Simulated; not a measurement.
# Os2Ga4, a composed functional: a self-consistent calculation at fixed positions

Program: an electronic-structure code (development build), plane waves with its own PAW datasets. The cell is a known structure type with other elements put in, at an estimated volume. It was generated, and needn't be a real material.

## Input

Lengths are in Å, energies in eV and positions fractional. Keys for the starting density, mixing and convergence are left out.

```yaml
crystal:
  lattice:
    - [5.155039, 0.0, 0.0]
    - [0.0, 5.964493, 0.0]
    - [0.0, 0.0, 2.9491]
  atoms:
    - { symbol: Os, position: [0.0, 0.0, 0.0] }
    - { symbol: Os, position: [0.5, 0.5, 0.5] }
    - { symbol: Ga, position: [0.1634, 0.3723, 0.0] }
    - { symbol: Ga, position: [0.8366, 0.6277, 0.0] }
    - { symbol: Ga, position: [0.6634, 0.1277, 0.5] }
    - { symbol: Ga, position: [0.3366, 0.8723, 0.5] }
kpoints:
  mp_grid: { grid: [4, 3, 6], shift: [0.0, 0.5, 0.0] }
magnetization:
  spin_polarized: false
scf:
  occupations: { method: fermi_dirac }
  lower_state_search: "off"
hamiltonian:
  pseudopotentials: { kind: paw }
  xc: { exchange: { rpw86: 0.63, b88: 0.37 }, correlation: lda }
basis:
  ecutwfc: 420
```

## Result

- Free energy: -38425.0452 eV per cell, -6404.1742 eV per atom (its zero depends on the PAW datasets)
- Energy extrapolated to zero smearing: -38424.9752 eV per cell
- Valence electrons: 84
- k-points at the start of the run: 24
- Spin: not polarised

Electrons near each atom are the smooth valence density's integral over a sphere (radii in Å: Os 1.40, Ga 1.40). The spheres may overlap, only waves up to 11 Å⁻¹ are summed, and the values aren't ionic charges.

| Atom | Electrons |
|---|---|
| Os 1 | 15.37 |
| Os 2 | 15.37 |
| Ga 3 | 12.65 |
| Ga 4 | 12.65 |
| Ga 5 | 12.65 |
| Ga 6 | 12.65 |

Long-wave Fourier components of the smooth valence density, as its integral over the cell times exp(-iG·r), in electrons:

| h k l | d, Å | Re | Im |
|---|---|---|---|
| 1 1 0 | 3.900 | 8.05 | 0.00 |
| 1 -1 0 | 3.900 | 8.05 | 0.00 |
| 0 2 0 | 2.982 | 17.1 | 0.00 |
| 0 1 1 | 2.644 | -7.64 | 0.00 |
| 0 1 -1 | 2.644 | -7.64 | 0.00 |
| 1 2 0 | 2.581 | 28.5 | 0.00 |
| 1 -2 0 | 2.581 | -28.5 | 0.00 |
| 2 0 0 | 2.578 | -0.10 | 0.00 |
| 1 0 1 | 2.560 | 32.5 | 0.00 |
| 1 0 -1 | 2.560 | 32.5 | 0.00 |
| 2 1 0 | 2.366 | -20.0 | 0.00 |
| 2 -1 0 | 2.366 | 20.0 | 0.00 |
| 1 1 1 | 2.352 | -19.2 | 0.00 |
| 1 1 -1 | 2.352 | -19.2 | 0.00 |

This state isn't known to be the ground state.
